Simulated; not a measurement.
# CoF3, r2SCAN +U: a self-consistent calculation at fixed positions

Program: an electronic-structure code (development build), plane waves with its own PAW datasets. The cell is a known structure type with other elements put in, at an estimated volume. It was generated, and needn't be a real material.

## Input

Lengths are in Å, energies in eV and positions fractional. Keys for the starting density, mixing and convergence are left out.

```yaml
crystal:
  lattice:
    - [3.78690784, 0.0, 0.0]
    - [0.0, 3.78690784, 0.0]
    - [0.0, 0.0, 3.78690784]
  atoms:
    - { symbol: Co, position: [0.0, 0.0, 0.0], spin: 4.0 }
    - { symbol: F, position: [0.5, 0.0, 0.0] }
    - { symbol: F, position: [0.0, 0.5, 0.0] }
    - { symbol: F, position: [0.0, 0.0, 0.5] }
kpoints:
  mp_grid: { grid: [5, 5, 5], shift: [0.5, 0.5, 0.5] }
magnetization:
  spin_polarized: true
scf:
  occupations: { method: gaussian, width: 0.0163 }
hamiltonian:
  pseudopotentials: { kind: paw }
  xc: r2scan
  hubbard:
    projectors: all-electron-ortho-atomic
    sites: [{ species: Co, l: d, u_eff: 6.57 }]
basis:
  ecutwfc: 500
```

## Result

- Free energy: -7558.5067 eV per cell, -1889.6267 eV per atom (its zero depends on the PAW datasets)
- Energy extrapolated to zero smearing: -7558.5067 eV per cell
- Valence electrons: 38
- k-points at the start of the run: 63 (the crystal's symmetry wasn't imposed)
- Spin: collinear
- Total spin moment of the cell: about 4.0 μB

Electrons near each atom are the smooth valence density's integral over a sphere (radii in Å: Co 1.39, F 0.96). The spheres may overlap, only waves up to 11 Å⁻¹ are summed, and the values aren't ionic charges. The spin moments are the program's own, from other spheres that don't overlap.

| Atom | Electrons | Spin moment, μB |
|---|---|---|
| Co 1 | 17.05 | 3.32 |
| F 2 | 6.78 | 0.15 |
| F 3 | 6.79 | 0.13 |
| F 4 | 6.78 | 0.15 |

Eigenvalues of the Hubbard occupation matrices (spin up; spin down):

- Co 1 3d: 0.99 0.99 0.99 0.99 1.00; 0.08 0.09 0.17 0.19 1.00

Long-wave Fourier components of the smooth valence density, as the integral over the cell of the density times exp(-iG·r), in electrons:

| h k l | d, Å | Re | Im |
|---|---|---|---|
| 0 0 1 | 3.787 | 19.3 | 0.00 |
| 0 1 0 | 3.787 | 19.3 | 0.00 |
| 1 0 0 | 3.787 | 19.3 | 0.00 |
| 0 1 1 | 2.678 | 6.22 | 0.00 |
| 0 1 -1 | 2.678 | 6.22 | 0.00 |
| 1 0 1 | 2.678 | 6.35 | 0.00 |
| 1 0 -1 | 2.678 | 6.17 | 0.00 |
| 1 1 0 | 2.678 | 6.22 | 0.00 |
| 1 -1 0 | 2.678 | 6.22 | 0.00 |
| 1 1 1 | 2.186 | -3.03 | 0.00 |
| 1 1 -1 | 2.186 | -3.14 | 0.00 |
| 1 -1 1 | 2.186 | -3.03 | 0.00 |
| 1 -1 -1 | 2.186 | -3.14 | 0.00 |
| 0 0 2 | 1.893 | 20.4 | 0.00 |

This state isn't known to be the ground state.
